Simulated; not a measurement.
# Br2O6In2, a composed functional: a self-consistent calculation at fixed positions

Program: an electronic-structure code (development build), plane waves with its own PAW datasets. The cell is a known structure type with other elements put in, at an estimated volume. It was generated, and needn't be a real material.

## Input

Lengths are in Å, energies in eV and positions fractional. Keys for the starting density, mixing and convergence are left out.

```yaml
crystal:
  lattice:
    - [2.83941, 1.639337, 4.61609]
    - [-2.83941, 1.639337, 4.61609]
    - [0.0, -3.278663, 4.61609]
  atoms:
    - { symbol: Br, position: [0.25, 0.25, 0.25] }
    - { symbol: Br, position: [0.75, 0.75, 0.75] }
    - { symbol: O, position: [0.7887, 0.7113, 0.25] }
    - { symbol: O, position: [0.25, 0.7887, 0.7113] }
    - { symbol: O, position: [0.7113, 0.25, 0.7887] }
    - { symbol: O, position: [0.2113, 0.2887, 0.75] }
    - { symbol: O, position: [0.75, 0.2113, 0.2887] }
    - { symbol: O, position: [0.2887, 0.75, 0.2113] }
    - { symbol: In, position: [0.0, 0.0, 0.0] }
    - { symbol: In, position: [0.5, 0.5, 0.5] }
kpoints:
  mp_grid: { grid: [4, 4, 4], shift: [0.0, 0.0, 0.0] }
magnetization:
  spin_polarized: false
scf:
  occupations: { method: fermi_dirac }
  lower_state_search: "off"
hamiltonian:
  pseudopotentials: { kind: paw }
  xc: { exchange: { rpbe: 0.71, pbe: 0.29 }, correlation: lda }
basis:
  ecutwfc: 420
```

## Result

- Free energy: -20414.1932 eV per cell, -2041.4193 eV per atom (its zero depends on the PAW datasets)
- Energy extrapolated to zero smearing: -20414.0180 eV per cell
- Valence electrons: 76
- k-points at the start of the run: 13
- Spin: not polarised

Electrons near each atom are the smooth valence density's integral over a sphere (radii in Å: Br 1.40, O 0.95, In 1.40). The spheres may overlap, only waves up to 11 Å⁻¹ are summed, and the values aren't ionic charges.

| Atom | Electrons |
|---|---|
| Br 1 | 5.64 |
| Br 2 | 5.64 |
| O 3 | 5.61 |
| O 4 | 5.61 |
| O 5 | 5.61 |
| O 6 | 5.61 |
| O 7 | 5.61 |
| O 8 | 5.61 |
| In 9 | 12.27 |
| In 10 | 12.27 |

Long-wave Fourier components of the smooth valence density, as its integral over the cell times exp(-iG·r), in electrons:

| h k l | d, Å | Re | Im |
|---|---|---|---|
| 0 1 1 | 4.010 | 19.9 | 0.00 |
| 1 0 1 | 4.010 | 19.9 | 0.00 |
| 1 1 0 | 4.010 | 19.9 | 0.00 |
| 0 1 -1 | 2.839 | 10.2 | 0.00 |
| 1 0 -1 | 2.839 | 10.2 | 0.00 |
| 1 -1 0 | 2.839 | 10.2 | 0.00 |
| 1 1 2 | 2.831 | 11.0 | 0.00 |
| 1 2 1 | 2.831 | 11.0 | 0.00 |
| 2 1 1 | 2.831 | 11.0 | 0.00 |
| 0 1 2 | 2.418 | 7.18 | 0.00 |
| 0 2 1 | 2.418 | -7.18 | 0.00 |
| 1 0 2 | 2.418 | -7.18 | 0.00 |
| 1 2 0 | 2.418 | 7.18 | 0.00 |
| 2 0 1 | 2.418 | 7.18 | 0.00 |

This state isn't known to be the ground state.
